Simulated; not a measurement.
# LiSb2Ni2, LDA: a self-consistent calculation at fixed positions

Program: an electronic-structure code (development build), plane waves with its own PAW datasets. The cell is a known structure type with other elements put in, at an estimated volume. It was generated, and needn't be a real material.

## Input

Lengths are in Å, energies in eV and positions fractional. Keys for the starting density, mixing and convergence are left out.

```yaml
crystal:
  lattice:
    - [0.0, 4.16396157, 0.0]
    - [4.16396157, 0.0, 0.0]
    - [2.08198129, 2.08198129, -5.08990122]
  atoms:
    - { symbol: Li, position: [0.0, 0.0, 0.0] }
    - { symbol: Sb, position: [0.3828, 0.3828, 0.2344] }
    - { symbol: Sb, position: [0.6172, 0.6172, 0.7656] }
    - { symbol: Ni, position: [0.75, 0.25, 0.5], spin: 2.0 }
    - { symbol: Ni, position: [0.25, 0.75, 0.5], spin: -2.0 }
kpoints:
  mp_grid: { grid: [5, 5, 4], shift: [0.0, 0.0, 0.0] }
magnetization:
  spin_polarized: true
scf:
  occupations: { method: fermi_dirac, width: 0.0106 }
hamiltonian:
  pseudopotentials: { kind: paw }
  xc: lda
basis:
  ecutwfc: 420
```

## Result

- Free energy: -24420.0462 eV per cell, -4884.0092 eV per atom (its zero depends on the PAW datasets)
- Energy extrapolated to zero smearing: -24420.0455 eV per cell
- Valence electrons: 69
- k-points at the start of the run: 33
- Spin: collinear, with every site's spin moment under 0.01 μB

Electrons near each atom are the smooth valence density's integral over a sphere (radii in Å: Li 1.40, Sb 1.40, Ni 1.38). The spheres may overlap, only waves up to 11 Å⁻¹ are summed, and the values aren't ionic charges.

| Atom | Electrons |
|---|---|
| Li 1 | 2.43 |
| Sb 2 | 13.63 |
| Sb 3 | 13.63 |
| Ni 4 | 17.88 |
| Ni 5 | 17.88 |

Long-wave Fourier components of the smooth valence density, as its integral over the cell times exp(-iG·r), in electrons:

| h k l | d, Å | Re | Im |
|---|---|---|---|
| 0 0 1 | 5.090 | -27.7 | 0.00 |
| 0 1 0 | 3.854 | -13.7 | 0.00 |
| 0 1 1 | 3.854 | -13.7 | 0.00 |
| 1 0 0 | 3.854 | -13.7 | 0.00 |
| 1 0 1 | 3.854 | -13.7 | 0.00 |
| 1 1 1 | 2.944 | -7.78 | 0.00 |
| 1 -1 0 | 2.944 | -7.78 | 0.00 |
| 0 1 2 | 2.631 | 11.0 | 0.00 |
| 0 1 -1 | 2.631 | 11.0 | 0.00 |
| 1 0 2 | 2.631 | 11.0 | 0.00 |
| 1 0 -1 | 2.631 | 11.0 | 0.00 |
| 1 1 2 | 2.549 | 28.1 | 0.00 |
| 1 1 0 | 2.549 | 28.1 | 0.00 |
| 1 -1 1 | 2.549 | 28.1 | 0.00 |

This state isn't known to be the ground state.
